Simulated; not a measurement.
# BiBa3, a composed functional: a self-consistent calculation at fixed positions

Program: an electronic-structure code (development build), plane waves with its own PAW datasets. The cell is a known structure type with other elements put in, at an estimated volume. It was generated, and needn't be a real material.

## Input

Lengths are in Å, energies in eV and positions fractional. Keys for the starting density, mixing and convergence are left out.

```yaml
crystal:
  lattice:
    - [5.279788, 0.0, 0.0]
    - [0.0, 5.279788, 0.0]
    - [0.0, 0.0, 5.279788]
  atoms:
    - { symbol: Bi, position: [0.0, 0.0, 0.0] }
    - { symbol: Ba, position: [0.0, 0.5, 0.5] }
    - { symbol: Ba, position: [0.5, 0.0, 0.5] }
    - { symbol: Ba, position: [0.5, 0.5, 0.0] }
kpoints:
  mp_grid: { grid: [4, 4, 4], shift: [0.5, 0.5, 0.5] }
magnetization:
  spin_polarized: false
scf:
  occupations: { method: fermi_dirac }
  lower_state_search: "off"
hamiltonian:
  pseudopotentials: { kind: paw }
  xc: { exchange: r2scan, correlation: pbesol }
basis:
  ecutwfc: 500
```

## Result

- Free energy: -30351.6780 eV per cell, -7587.9195 eV per atom (its zero depends on the PAW datasets)
- Energy extrapolated to zero smearing: -30351.6224 eV per cell
- Valence electrons: 45
- k-points at the start of the run: 4
- Spin: not polarised

Electrons near each atom are the smooth valence density's integral over a sphere (radii in Å: Bi 1.40, Ba 1.40). The spheres may overlap, only waves up to 11 Å⁻¹ are summed, and the values aren't ionic charges.

| Atom | Electrons |
|---|---|
| Bi 1 | 13.00 |
| Ba 2 | 7.46 |
| Ba 3 | 7.46 |
| Ba 4 | 7.46 |

Long-wave Fourier components of the smooth valence density, as its integral over the cell times exp(-iG·r), in electrons:

| h k l | d, Å | Re | Im |
|---|---|---|---|
| 0 0 1 | 5.280 | 5.25 | 0.00 |
| 0 1 0 | 5.280 | 5.25 | 0.00 |
| 1 0 0 | 5.280 | 5.25 | 0.00 |
| 0 1 1 | 3.733 | 5.27 | 0.00 |
| 0 1 -1 | 3.733 | 5.27 | 0.00 |
| 1 0 1 | 3.733 | 5.27 | 0.00 |
| 1 0 -1 | 3.733 | 5.27 | 0.00 |
| 1 1 0 | 3.733 | 5.27 | 0.00 |
| 1 -1 0 | 3.733 | 5.27 | 0.00 |
| 1 1 1 | 3.048 | 18.4 | 0.00 |
| 1 1 -1 | 3.048 | 18.4 | 0.00 |
| 1 -1 1 | 3.048 | 18.4 | 0.00 |
| 1 -1 -1 | 3.048 | 18.4 | 0.00 |
| 0 0 2 | 2.640 | 14.6 | 0.00 |

This state isn't known to be the ground state.
